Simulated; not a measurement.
# Lu14Si14Al7, r2SCAN: a self-consistent calculation at fixed positions

Program: an electronic-structure code (development build), plane waves with its own PAW datasets. The cell is a slab in vacuum. It was generated, and needn't be a real material.

## Input

Lengths are in Å, energies in eV and positions fractional. Keys for the starting density, mixing and convergence are left out.

```yaml
crystal:
  lattice:
    - [3.80391, 0.0, 0.0]
    - [-1.996664, -5.107442, 0.0]
    - [0.0, 0.0, 48.82606658]
  atoms:
    - { symbol: Lu, position: [0.12391, 0.800398, 0.17408734] }
    - { symbol: Lu, position: [0.804113, 0.226387, 0.27793834] }
    - { symbol: Lu, position: [0.427007, 0.529666, 0.37780833] }
    - { symbol: Lu, position: [0.081425, 0.942175, 0.47278602] }
    - { symbol: Lu, position: [0.778515, 0.31993, 0.56644328] }
    - { symbol: Lu, position: [0.493983, 0.770503, 0.67035435] }
    - { symbol: Lu, position: [0.017902, 0.127676, 0.76957115] }
    - { symbol: Lu, position: [0.521768, 0.624111, 0.23618829] }
    - { symbol: Lu, position: [0.189149, 0.99943, 0.33465243] }
    - { symbol: Lu, position: [0.777241, 0.358636, 0.4293392] }
    - { symbol: Lu, position: [0.508062, 0.757273, 0.52768697] }
    - { symbol: Lu, position: [0.192744, 0.223772, 0.63019783] }
    - { symbol: Lu, position: [0.767733, 0.536928, 0.72413006] }
    - { symbol: Lu, position: [0.482949, 0.931791, 0.82536553] }
    - { symbol: Si, position: [0.459356, 0.398437, 0.18017243] }
    - { symbol: Si, position: [0.040785, 0.791215, 0.27863657] }
    - { symbol: Si, position: [0.754097, 0.164227, 0.37531948] }
    - { symbol: Si, position: [0.397614, 0.574916, 0.47190479] }
    - { symbol: Si, position: [0.044436, 0.916058, 0.56388312] }
    - { symbol: Si, position: [0.711698, 0.293748, 0.66717197] }
    - { symbol: Si, position: [0.394491, 0.679429, 0.77450004] }
    - { symbol: Si, position: [0.248706, 0.059123, 0.23424188] }
    - { symbol: Si, position: [0.843748, 0.387047, 0.32974231] }
    - { symbol: Si, position: [0.654636, 0.780558, 0.43188435] }
    - { symbol: Si, position: [0.207789, 0.168571, 0.52180928] }
    - { symbol: Si, position: [0.936444, 0.605228, 0.62981587] }
    - { symbol: Si, position: [0.506791, 0.989506, 0.72507417] }
    - { symbol: Si, position: [0.120013, 0.29183, 0.82591266] }
    - { symbol: Al, position: [0.744893, 0.22761, 0.20705606] }
    - { symbol: Al, position: [0.476658, 0.574115, 0.30059601] }
    - { symbol: Al, position: [0.117862, 0.940173, 0.39985692] }
    - { symbol: Al, position: [0.849894, 0.377714, 0.50376236] }
    - { symbol: Al, position: [0.45516, 0.788398, 0.60035987] }
    - { symbol: Al, position: [0.158821, 0.145278, 0.69650879] }
    - { symbol: Al, position: [0.746067, 0.532939, 0.7905649] }
kpoints:
  mp_grid: { grid: [5, 4, 1], shift: [0.5, 0.5, 0.0] }
magnetization:
  spin_polarized: false
scf:
  occupations: { method: methfessel_paxton, width: 0.0129 }
  lower_state_search: "off"
hamiltonian:
  pseudopotentials: { kind: paw }
  xc: r2scan
efield:
  axis: 3
  dipole_correction: true
basis:
  ecutwfc: 500
```

## Result

- Free energy: -219152.3659 eV per cell, -6261.4962 eV per atom (its zero depends on the PAW datasets)
- Energy extrapolated to zero smearing: -219152.3655 eV per cell
- Valence electrons: 427
- k-points at the start of the run: 10
- Spin: not polarised

Electrons near each atom are the smooth valence density's integral over a sphere (radii in Å: Lu 1.40, Si 1.40, Al 1.40). The spheres may overlap, only waves up to 11 Å⁻¹ are summed, and the values aren't ionic charges.

| Atom | Electrons |
|---|---|
| Lu 1 | 22.78 |
| Lu 2 | 23.07 |
| Lu 3 | 23.04 |
| Lu 4 | 23.14 |
| Lu 5 | 22.91 |
| Lu 6 | 23.02 |
| Lu 7 | 22.98 |
| Lu 8 | 22.95 |
| Lu 9 | 22.98 |
| Lu 10 | 23.01 |
| Lu 11 | 23.10 |
| Lu 12 | 23.08 |
| Lu 13 | 22.92 |
| Lu 14 | 22.95 |
| Si 15 | 3.50 |
| Si 16 | 3.61 |
| Si 17 | 3.70 |
| Si 18 | 3.68 |
| Si 19 | 3.59 |
| Si 20 | 3.75 |
| Si 21 | 3.82 |
| Si 22 | 3.56 |
| Si 23 | 3.63 |
| Si 24 | 3.83 |
| Si 25 | 3.80 |
| Si 26 | 3.64 |
| Si 27 | 3.52 |
| Si 28 | 3.31 |
| Al 29 | 2.54 |
| Al 30 | 2.41 |
| Al 31 | 2.37 |
| Al 32 | 2.44 |
| Al 33 | 2.13 |
| Al 34 | 2.45 |
| Al 35 | 2.62 |

Long-wave Fourier components of the smooth valence density, as its integral over the cell times exp(-iG·r), in electrons:

| h k l | d, Å | Re | Im |
|---|---|---|---|
| 0 0 1 | 48.826 | -164 | 0.52 |
| 0 0 2 | 24.413 | -87.7 | 4.67 |
| 0 0 3 | 16.275 | -14.6 | -5.00 |
| 0 0 4 | 12.207 | 32.7 | 1.26 |
| 0 0 5 | 9.765 | 29.1 | -2.25 |
| 0 0 6 | 8.138 | 19.5 | -2.09 |
| 0 0 7 | 6.975 | -9.82 | 16.1 |
| 0 0 8 | 6.103 | -15.4 | -18.1 |
| 0 0 9 | 5.425 | -3.96 | 2.47 |
| 0 1 0 | 5.107 | 11.8 | 6.44 |
| 0 1 1 | 5.080 | 24.3 | 35.5 |
| 0 1 -1 | 5.080 | 2.55 | 0.88 |
| 0 1 2 | 4.999 | 14.7 | 12.9 |
| 0 1 -2 | 4.999 | -24.0 | -21.3 |

This state isn't known to be the ground state.
